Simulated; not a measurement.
# Si2Ni2Y, r2SCAN with spin-orbit coupling: a self-consistent calculation at fixed positions

Program: an electronic-structure code (development build), plane waves with its own PAW datasets. The cell is strained, with displaced atoms. It was generated, and needn't be a real material.

## Input

Lengths are in Å, energies in eV and positions fractional. Keys for the starting density, mixing and convergence are left out.

```yaml
crystal:
  lattice:
    - [0.090959, 3.987171, -0.02023]
    - [4.05779, 0.090959, 0.039078]
    - [2.027242, 2.063464, -4.703697]
  atoms:
    - { symbol: Si, position: [0.366616, 0.380015, 0.247934] }
    - { symbol: Si, position: [0.631438, 0.639497, 0.73682] }
    - { symbol: Ni, position: [0.719713, 0.254386, 0.50313], spin: 2, spin_axis: [0.36712, 0.37368, -0.85181] }
    - { symbol: Ni, position: [0.25109, 0.744676, 0.50447], spin: 2, spin_axis: [0.36712, 0.37368, -0.85181] }
    - { symbol: "Y", position: [0.011715, 0.996008, 0.005001] }
kpoints:
  mp_grid: { grid: [5, 5, 4], shift: [0.0, 0.0, 0.0] }
magnetization:
  noncollinear: true
  spin_orbit: true
scf:
  occupations: { method: fermi_dirac }
hamiltonian:
  pseudopotentials: { kind: paw_fr }
  xc: r2scan
basis:
  ecutwfc: 500
```

## Result

- Free energy: -16824.5671 eV per cell, -3364.9134 eV per atom (its zero depends on the PAW datasets)
- Energy extrapolated to zero smearing: -16824.5201 eV per cell
- Valence electrons: 55
- k-points at the start of the run: 100
- Spin: spinor wavefunctions, with every site's spin moment under 0.01 μB

Electrons near each atom are the smooth valence density's integral over a sphere (radii in Å: Si 1.40, Ni 1.38, Y 1.40). The spheres may overlap, only waves up to 11 Å⁻¹ are summed, and the values aren't ionic charges.

| Atom | Electrons |
|---|---|
| Si 1 | 3.69 |
| Si 2 | 3.78 |
| Ni 3 | 18.02 |
| Ni 4 | 18.02 |
| Y 5 | 8.88 |

Long-wave Fourier components of the smooth valence density, as its integral over the cell times exp(-iG·r), in electrons:

| h k l | d, Å | Re | Im |
|---|---|---|---|
| 0 0 1 | 4.712 | -24.3 | 0.51 |
| 0 1 0 | 3.751 | 3.17 | 0.32 |
| 0 1 1 | 3.697 | 4.78 | -0.02 |
| 1 0 1 | 3.684 | 6.98 | -0.62 |
| 1 0 0 | 3.655 | 1.15 | -0.77 |
| 1 1 1 | 2.908 | -19.8 | -2.34 |
| 1 -1 0 | 2.779 | -19.6 | -2.67 |
| 0 1 -1 | 2.508 | 5.82 | 0.17 |
| 1 1 0 | 2.482 | 28.4 | 2.14 |
| 1 0 2 | 2.480 | 2.14 | -0.60 |
| 1 1 2 | 2.468 | 28.4 | 0.71 |
| 0 1 2 | 2.459 | 4.19 | -0.11 |
| 1 0 -1 | 2.454 | 7.01 | 0.06 |
| 1 -1 1 | 2.417 | 27.7 | 1.06 |

This state isn't known to be the ground state.
